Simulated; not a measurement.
# La2Ge4Si2Li, RPBE: a self-consistent calculation at fixed positions

Program: an electronic-structure code (development build), plane waves with its own PAW datasets. The cell is strained, with displaced atoms. It was generated, and needn't be a real material.

## Input

Lengths are in Å, energies in eV and positions fractional. Keys for the starting density, mixing and convergence are left out.

```yaml
crystal:
  lattice:
    - [4.146082, 0.022036, -0.017058]
    - [2.017057, -10.668757, -0.100165]
    - [0.01798, -0.03802, -4.471594]
  atoms:
    - { symbol: La, position: [0.196316, 0.66424, 0.990775] }
    - { symbol: La, position: [0.843513, 0.332819, 0.031469] }
    - { symbol: Ge, position: [0.045803, 0.895194, 0.495325] }
    - { symbol: Ge, position: [0.964002, 0.105102, 0.508027] }
    - { symbol: Ge, position: [0.436646, 0.117885, 0.013795] }
    - { symbol: Ge, position: [0.568406, 0.88914, 0.968635] }
    - { symbol: Si, position: [0.271217, 0.424601, 0.48719] }
    - { symbol: Si, position: [0.715287, 0.569719, 0.487085] }
    - { symbol: Li, position: [0.963265, 0.005007, 0.003079] }
kpoints:
  mp_grid: { grid: [5, 2, 4], shift: [0.0, 0.5, 0.5] }
magnetization:
  spin_polarized: false
scf:
  occupations: { method: fermi_dirac, width: 0.0978 }
  lower_state_search: "off"
hamiltonian:
  pseudopotentials: { kind: paw }
  xc: rpbe
basis:
  ecutwfc: 420
```

## Result

- Free energy: -31208.0421 eV per cell, -3467.5602 eV per atom (its zero depends on the PAW datasets)
- Energy extrapolated to zero smearing: -31207.9922 eV per cell
- Valence electrons: 89
- k-points at the start of the run: 20
- Spin: not polarised

Electrons near each atom are the smooth valence density's integral over a sphere (radii in Å: La 1.40, Ge 1.40, Si 1.40, Li 1.40). The spheres may overlap, only waves up to 11 Å⁻¹ are summed, and the values aren't ionic charges.

| Atom | Electrons |
|---|---|
| La 1 | 8.22 |
| La 2 | 8.26 |
| Ge 3 | 12.97 |
| Ge 4 | 12.99 |
| Ge 5 | 12.94 |
| Ge 6 | 12.92 |
| Si 7 | 3.18 |
| Si 8 | 3.18 |
| Li 9 | 3.69 |

Long-wave Fourier components of the smooth valence density, as its integral over the cell times exp(-iG·r), in electrons:

| h k l | d, Å | Re | Im |
|---|---|---|---|
| 0 1 0 | 10.678 | 27.8 | -0.77 |
| 0 2 0 | 5.339 | 7.54 | -0.32 |
| 0 0 1 | 4.471 | 10.7 | 0.14 |
| 0 1 1 | 4.149 | -4.14 | 1.39 |
| 0 1 -1 | 4.099 | 1.68 | -2.30 |
| 1 0 0 | 4.078 | 7.98 | -0.52 |
| 1 1 0 | 4.062 | 6.88 | -0.25 |
| 1 -1 0 | 3.599 | -2.29 | 1.60 |
| 1 2 0 | 3.566 | -6.50 | 1.99 |
| 0 3 0 | 3.559 | -8.34 | 0.86 |
| 0 2 1 | 3.457 | -8.00 | -0.15 |
| 0 2 -1 | 3.399 | -5.81 | -1.12 |
| 1 1 1 | 3.023 | -29.1 | 0.24 |
| 1 0 1 | 3.020 | -30.9 | -0.35 |

This state isn't known to be the ground state.
